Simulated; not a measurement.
# Rb4Se6, HSE06: a self-consistent calculation at fixed positions

Program: an electronic-structure code (development build), plane waves with its own PAW datasets. The cell is a known structure type with other elements put in, at an estimated volume. It was generated, and needn't be a real material.

## Input

Lengths are in Å, energies in eV and positions fractional. Keys for the starting density, mixing and convergence are left out.

```yaml
crystal:
  lattice:
    - [0.0, 6.616949, 0.0]
    - [3.32843, -3.308475, 5.827117]
    - [5.464376, 0.0, -5.827117]
  atoms:
    - { symbol: Rb, position: [0.438, 0.16, 0.135] }
    - { symbol: Rb, position: [0.722, 0.16, 0.635] }
    - { symbol: Rb, position: [0.839, 0.0, 0.0] }
    - { symbol: Rb, position: [0.161, 0.0, 0.5] }
    - { symbol: Se, position: [0.074, 0.426, 0.474] }
    - { symbol: Se, position: [0.352, 0.426, 0.974] }
    - { symbol: Se, position: [0.518, 0.78, 0.299] }
    - { symbol: Se, position: [0.262, 0.78, 0.799] }
    - { symbol: Se, position: [0.924, 0.562, 0.081] }
    - { symbol: Se, position: [0.638, 0.562, 0.581] }
kpoints:
  mp_grid: { grid: [2, 2, 1], shift: [0, 0, 0] }
magnetization:
  spin_polarized: false
scf:
  occupations: { method: fermi_dirac }
hamiltonian:
  pseudopotentials: { kind: paw }
  xc: hse06
basis:
  ecutwfc: 420
```

## Result

The hybrid ran on the mesh above. Its free energy and density were then corrected to a 3×3×3 mesh, by adding the change that a PBE run showed between the two meshes.

- Free energy: -45901.5523 eV per cell, -4590.1552 eV per atom (its zero depends on the PAW datasets)
- Valence electrons: 132
- k-points at the start of the run: 3
- Spin: not polarised

Electrons near each atom are the smooth valence density's integral over a sphere (radii in Å: Rb 1.40, Se 1.40). The spheres may overlap, only waves up to 11 Å⁻¹ are summed, and the values aren't ionic charges.

| Atom | Electrons |
|---|---|
| Rb 1 | 7.52 |
| Rb 2 | 7.52 |
| Rb 3 | 7.45 |
| Rb 4 | 7.45 |
| Se 5 | 14.67 |
| Se 6 | 14.67 |
| Se 7 | 14.70 |
| Se 8 | 14.70 |
| Se 9 | 14.62 |
| Se 10 | 14.62 |

Long-wave Fourier components of the smooth valence density, as the integral over the cell of the density times exp(-iG·r), in electrons:

| h k l | d, Å | Re | Im |
|---|---|---|---|
| 0 1 0 | 6.414 | -25.5 | 14.6 |
| 1 0 0 | 5.881 | -7.94 | -8.75 |
| 1 -1 0 | 5.881 | -7.94 | 8.75 |
| 1 -1 1 | 4.996 | 7.88 | -9.93 |
| 1 0 -1 | 4.996 | -7.88 | -9.93 |
| 1 0 1 | 4.382 | 5.67 | -5.98 |
| 1 -1 -1 | 4.382 | -5.67 | -5.98 |
| 0 0 2 | 3.817 | 25.6 | -9.24 |
| 0 1 -2 | 3.810 | -15.3 | -33.9 |
| 1 1 -1 | 3.611 | 4.56 | 1.10 |
| 1 -2 1 | 3.611 | -4.56 | 1.10 |
| 1 1 0 | 3.591 | -5.33 | -8.99 |
| 1 -2 0 | 3.591 | -5.33 | 8.99 |
| 1 0 -2 | 3.420 | -4.89 | 5.03 |

This state isn't known to be the ground state.
